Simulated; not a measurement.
# Ga2Cu, a composed functional +U: a self-consistent calculation at fixed positions

Program: an electronic-structure code (development build), plane waves with its own PAW datasets. The cell is a slab in vacuum. It was generated, and needn't be a real material.

## Input

Lengths are in Å, energies in eV and positions fractional. Keys for the starting density, mixing and convergence are left out.

```yaml
crystal:
  lattice:
    - [2.773063, 0.0, 0.0]
    - [0.190973, -5.781231, 0.0]
    - [0.0, 0.0, 18.43138643]
  atoms:
    - { symbol: Ga, position: [0.485438, 0.687922, 0.46116987] }
    - { symbol: Ga, position: [0.500204, 0.283816, 0.4702797] }
    - { symbol: Cu, position: [0.005285, 0.984026, 0.53883014] }
kpoints:
  mp_grid: { grid: [6, 3, 1], shift: [0.0, 0.5, 0.0] }
magnetization:
  spin_polarized: false
scf:
  occupations: { method: fermi_dirac, width: 0.0125 }
  lower_state_search: "off"
hamiltonian:
  pseudopotentials: { kind: paw }
  xc: { exchange: slater, correlation: pbe }
  hubbard:
    projectors: all-electron-ortho-atomic
    sites: [{ species: Cu, l: d, u_eff: 3.09 }]
efield:
  axis: 3
  dipole_correction: true
  amplitude: 0.132
basis:
  ecutwfc: 420
```

## Result

- Free energy: -13865.3821 eV per cell, -4621.7940 eV per atom (its zero depends on the PAW datasets)
- Energy extrapolated to zero smearing: -13865.3811 eV per cell
- Valence electrons: 45
- k-points at the start of the run: 10
- Spin: not polarised

Electrons near each atom are the smooth valence density's integral over a sphere (radii in Å: Ga 1.40, Cu 1.40). The spheres may overlap, only waves up to 11 Å⁻¹ are summed, and the values aren't ionic charges.

| Atom | Electrons |
|---|---|
| Ga 1 | 11.92 |
| Ga 2 | 11.96 |
| Cu 3 | 18.38 |

Eigenvalues of the Hubbard occupation matrices (for one spin):

- Cu 3 3d: 0.97 0.98 0.98 0.99 0.99

Long-wave Fourier components of the smooth valence density, as its integral over the cell times exp(-iG·r), in electrons:

| h k l | d, Å | Re | Im |
|---|---|---|---|
| 0 0 1 | 18.431 | -43.4 | -0.94 |
| 0 0 2 | 9.216 | 38.7 | 1.70 |
| 0 0 3 | 6.144 | -31.7 | -2.20 |
| 0 1 0 | 5.781 | 10.6 | 1.15 |
| 0 1 1 | 5.516 | -10.2 | 4.66 |
| 0 1 -1 | 5.516 | -10.3 | -6.61 |
| 0 1 2 | 4.897 | 9.03 | -10.2 |
| 0 1 -2 | 4.897 | 9.15 | 11.2 |
| 0 0 4 | 4.608 | 23.5 | 2.47 |
| 0 1 3 | 4.210 | -7.40 | 15.0 |
| 0 1 -3 | 4.210 | -7.30 | -14.5 |
| 0 0 5 | 3.686 | -14.9 | -2.63 |
| 0 1 4 | 3.603 | 5.47 | -18.5 |
| 0 1 -4 | 3.603 | 4.91 | 16.3 |

This state isn't known to be the ground state.
